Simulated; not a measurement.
# Li4Se8Ga4, PBE: a self-consistent calculation at fixed positions

Program: an electronic-structure code (development build), plane waves with its own PAW datasets. The cell is strained, with displaced atoms. It was generated, and needn't be a real material.

## Input

Lengths are in Å, energies in eV and positions fractional. Keys for the starting density, mixing and convergence are left out.

```yaml
crystal:
  lattice:
    - [6.892737, -0.048247, 0.02074]
    - [-0.058168, 8.217622, 0.030926]
    - [0.019839, 0.024535, 6.591358]
  atoms:
    - { symbol: Li, position: [0.416146, 0.881227, 0.126333] }
    - { symbol: Li, position: [0.593101, 0.112531, 0.61956] }
    - { symbol: Li, position: [0.091537, 0.378441, 0.626617] }
    - { symbol: Li, position: [0.918426, 0.627272, 0.122019] }
    - { symbol: Se, position: [0.909803, 0.632197, 0.50494] }
    - { symbol: Se, position: [0.092855, 0.370904, 0.017397] }
    - { symbol: Se, position: [0.589605, 0.139733, 0.99666] }
    - { symbol: Se, position: [0.409314, 0.869098, 0.514878] }
    - { symbol: Se, position: [0.066654, 0.878434, 0.998327] }
    - { symbol: Se, position: [0.941834, 0.125947, 0.484777] }
    - { symbol: Se, position: [0.436735, 0.38001, 0.48411] }
    - { symbol: Se, position: [0.565302, 0.621475, 0.992318] }
    - { symbol: Ga, position: [0.080028, 0.881029, 0.624681] }
    - { symbol: Ga, position: [0.931241, 0.126892, 0.123836] }
    - { symbol: Ga, position: [0.421158, 0.376198, 0.125229] }
    - { symbol: Ga, position: [0.576236, 0.628614, 0.628569] }
kpoints:
  mp_grid: { grid: [3, 3, 3], shift: [0.5, 0.5, 0.5] }
magnetization:
  spin_polarized: false
scf:
  occupations: { method: fermi_dirac }
  lower_state_search: "off"
hamiltonian:
  pseudopotentials: { kind: paw }
  xc: pbe
basis:
  ecutwfc: 420
```

## Result

- Free energy: -59717.8912 eV per cell, -3732.3682 eV per atom (its zero depends on the PAW datasets)
- Energy extrapolated to zero smearing: -59717.8912 eV per cell
- Valence electrons: 192
- k-points at the start of the run: 14
- Spin: not polarised

Electrons near each atom are the smooth valence density's integral over a sphere (radii in Å: Li 1.40, Se 1.40, Ga 1.40). The spheres may overlap, only waves up to 11 Å⁻¹ are summed, and the values aren't ionic charges.

| Atom | Electrons |
|---|---|
| Li 1 | 2.75 |
| Li 2 | 2.81 |
| Li 3 | 2.77 |
| Li 4 | 2.84 |
| Se 5 | 15.08 |
| Se 6 | 15.14 |
| Se 7 | 15.09 |
| Se 8 | 15.14 |
| Se 9 | 15.11 |
| Se 10 | 15.13 |
| Se 11 | 15.11 |
| Se 12 | 15.12 |
| Ga 13 | 12.09 |
| Ga 14 | 12.13 |
| Ga 15 | 12.20 |
| Ga 16 | 12.11 |

Long-wave Fourier components of the smooth valence density, as the integral over the cell of the density times exp(-iG·r), in electrons:

| h k l | d, Å | Re | Im |
|---|---|---|---|
| 0 1 0 | 8.217 | -0.53 | -0.58 |
| 1 0 0 | 6.892 | 0.20 | -1.76 |
| 0 0 1 | 6.591 | 0.30 | -1.28 |
| 1 -1 0 | 5.318 | 28.2 | -0.39 |
| 1 1 0 | 5.244 | 27.2 | -1.64 |
| 0 1 1 | 5.160 | -23.2 | -18.2 |
| 0 1 -1 | 5.123 | 21.3 | -21.8 |
| 1 0 1 | 4.778 | -1.38 | -3.03 |
| 1 0 -1 | 4.749 | 0.98 | 2.84 |
| 1 -1 -1 | 4.139 | -8.73 | 12.8 |
| 1 -1 1 | 4.138 | 9.47 | 8.06 |
| 1 1 1 | 4.123 | 10.1 | 12.0 |
| 0 2 0 | 4.108 | -2.61 | 0.21 |
| 1 1 -1 | 4.085 | -8.71 | 12.6 |

This state isn't known to be the ground state.
